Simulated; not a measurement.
# ReO6MgSr2, r2SCAN: a self-consistent calculation at fixed positions

Program: an electronic-structure code (development build), plane waves with its own PAW datasets. The cell is strained, with displaced atoms. It was generated, and needn't be a real material.

## Input

Lengths are in Å, energies in eV and positions fractional. Keys for the starting density, mixing and convergence are left out.

```yaml
crystal:
  lattice:
    - [-0.058356, 5.504496, -0.100307]
    - [5.401936, -0.058356, 0.072839]
    - [2.619992, 2.794402, -4.179627]
  atoms:
    - { symbol: Re, position: [0.981528, 0.991176, 0.020575] }
    - { symbol: O, position: [0.244279, 0.234726, 0.004341] }
    - { symbol: O, position: [0.268696, 0.811384, 0.964184] }
    - { symbol: O, position: [0.758583, 0.708897, 0.980445] }
    - { symbol: O, position: [0.756524, 0.234895, 0.979193] }
    - { symbol: Mg, position: [0.491716, 0.529098, 0.009542] }
    - { symbol: O, position: [0.275928, 0.241468, 0.496596] }
    - { symbol: O, position: [0.724012, 0.772236, 0.492504] }
    - { symbol: Sr, position: [0.771039, 0.272895, 0.498935] }
    - { symbol: Sr, position: [0.262068, 0.759918, 0.474619] }
kpoints:
  mp_grid: { grid: [4, 4, 4], shift: [0.0, 0.0, 0.0] }
magnetization:
  spin_polarized: false
scf:
  occupations: { method: fermi_dirac }
  lower_state_search: "off"
hamiltonian:
  pseudopotentials: { kind: paw }
  xc: r2scan
basis:
  ecutwfc: 500
```

## Result

- Free energy: -23338.0457 eV per cell, -2333.8046 eV per atom (its zero depends on the PAW datasets)
- Energy extrapolated to zero smearing: -23337.9815 eV per cell
- Valence electrons: 81
- k-points at the start of the run: 36
- Spin: not polarised

Electrons near each atom are the smooth valence density's integral over a sphere (radii in Å: Re 1.40, O 0.95, Mg 1.40, Sr 1.40). The spheres may overlap, only waves up to 11 Å⁻¹ are summed, and the values aren't ionic charges.

| Atom | Electrons |
|---|---|
| Re 1 | 14.57 |
| O 2 | 5.79 |
| O 3 | 5.83 |
| O 4 | 5.82 |
| O 5 | 5.78 |
| Mg 6 | 10.69 |
| O 7 | 5.69 |
| O 8 | 5.73 |
| Sr 9 | 8.02 |
| Sr 10 | 8.03 |

Long-wave Fourier components of the smooth valence density, as its integral over the cell times exp(-iG·r), in electrons:

| h k l | d, Å | Re | Im |
|---|---|---|---|
| 1 0 1 | 4.665 | 3.04 | 0.15 |
| 0 1 0 | 4.584 | 5.00 | 1.58 |
| 1 0 0 | 4.518 | 1.26 | 0.79 |
| 0 1 1 | 4.479 | 3.86 | 1.00 |
| 0 0 1 | 4.163 | 16.0 | -0.88 |
| 1 -1 0 | 3.894 | 15.7 | 0.30 |
| 1 1 1 | 3.814 | 16.0 | -2.38 |
| 1 -1 1 | 2.907 | 15.4 | -2.56 |
| 1 1 2 | 2.821 | 14.0 | -4.12 |
| 1 1 0 | 2.803 | 13.3 | -4.35 |
| 1 -1 -1 | 2.785 | 13.6 | 1.64 |
| 2 0 1 | 2.751 | 13.2 | -0.14 |
| 0 2 1 | 2.700 | 14.3 | -6.77 |
| 1 0 2 | 2.513 | -0.72 | -0.51 |

This state isn't known to be the ground state.
